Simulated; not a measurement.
# Li2Mn2V2O8, PBE +U: a self-consistent calculation at fixed positions

Program: an electronic-structure code (development build), plane waves with its own PAW datasets. The cell matches entry 2202307 of the Crystallography Open Database, at 1.018 times its volume per atom.

## Input

Lengths are in Å, energies in eV and positions fractional. Keys for the starting density, mixing and convergence are left out.

```yaml
crystal:
  lattice:
    - [2.8994133, 4.39730936, 0.0]
    - [2.8994133, -4.39730936, 0.0]
    - [0.0, 0.0, -6.4013452]
  symmetry: { detect: false, time_reversal: true }
  atoms:
    - { symbol: Li, position: [0.6637, 0.3363, 0.75] }
    - { symbol: Li, position: [0.3363, 0.6637, 0.25] }
    - { symbol: Mn, position: [0.0, 0.0, 0.0], spin: 4.5 }
    - { symbol: Mn, position: [0.0, 0.0, 0.5], spin: 4.5 }
    - { symbol: V, position: [0.35663, 0.64337, 0.75], spin: 2.0 }
    - { symbol: V, position: [0.64337, 0.35663, 0.25], spin: 2.0 }
    - { symbol: O, position: [0.72025, 0.76075, 0.75] }
    - { symbol: O, position: [0.27975, 0.23925, 0.25] }
    - { symbol: O, position: [0.76075, 0.72025, 0.25] }
    - { symbol: O, position: [0.23925, 0.27975, 0.75] }
    - { symbol: O, position: [0.246, 0.754, 0.96772] }
    - { symbol: O, position: [0.754, 0.246, 0.46772] }
    - { symbol: O, position: [0.754, 0.246, 0.03228] }
    - { symbol: O, position: [0.246, 0.754, 0.53228] }
kpoints:
  mp_grid: { grid: [4, 4, 3], shift: [0.0, 0.0, 0.0] }
magnetization:
  spin_polarized: true
scf:
  occupations: { method: fermi_dirac }
  lower_state_search: standard
hamiltonian:
  pseudopotentials: { kind: paw }
  xc: pbe
  hubbard:
    projectors: all-electron-ortho-atomic
    sites:
      - { species: Mn, l: d, u: 3.76, j: 0.9 }
      - { species: V, l: d, u: 3.45, j: 0.47 }
basis:
  ecutwfc: 420
```

## Result

- Free energy: -18573.7911 eV per cell, -1326.6994 eV per atom (its zero depends on the PAW datasets)
- Energy extrapolated to zero smearing: -18573.7910 eV per cell
- Valence electrons: 110
- k-points at the start of the run: 26
- Spin: collinear
- Total spin moment of the cell: about 0.0 μB

Electrons near each atom are the smooth valence density's integral over a sphere (radii in Å: Li 1.40, Mn 1.40, V 1.40, O 0.95). The spheres may overlap, only waves up to 11 Å⁻¹ are summed, and the values aren't ionic charges. The spin moments are the program's own, from other spheres that don't overlap.

| Atom | Electrons | Spin moment, μB |
|---|---|---|
| Li 1 | 3.23 | 0.00 |
| Li 2 | 3.23 | 0.00 |
| Mn 3 | 14.03 | 4.19 |
| Mn 4 | 14.04 | -4.19 |
| V 5 | 14.55 | 0.00 |
| V 6 | 14.55 | 0.00 |
| O 7 | 5.73 | 0.00 |
| O 8 | 5.73 | 0.00 |
| O 9 | 5.73 | 0.00 |
| O 10 | 5.73 | 0.00 |
| O 11 | 5.74 | 0.00 |
| O 12 | 5.74 | 0.00 |
| O 13 | 5.74 | 0.00 |
| O 14 | 5.74 | 0.00 |

Long-wave Fourier components of the smooth valence density, as its integral over the cell times exp(-iG·r), in electrons:

| h k l | d, Å | Re | Im |
|---|---|---|---|
| 0 1 0 | 4.841 | 9.04 | 0.00 |
| 1 0 0 | 4.841 | 9.04 | 0.00 |
| 1 -1 0 | 4.397 | 17.0 | 0.00 |
| 0 1 1 | 3.861 | -15.5 | 0.00 |
| 0 1 -1 | 3.861 | 15.5 | 0.00 |
| 1 0 1 | 3.861 | 15.5 | 0.00 |
| 1 0 -1 | 3.861 | -15.5 | 0.00 |
| 1 -1 1 | 3.624 | -19.0 | 0.00 |
| 1 -1 -1 | 3.624 | 19.0 | 0.00 |
| 0 0 2 | 3.201 | -0.91 | 0.00 |
| 1 1 0 | 2.899 | 39.8 | 0.00 |
| 0 1 2 | 2.670 | 31.7 | 0.00 |
| 0 1 -2 | 2.670 | 31.7 | 0.00 |
| 1 0 2 | 2.670 | 31.7 | 0.00 |

This state isn't known to be the ground state.
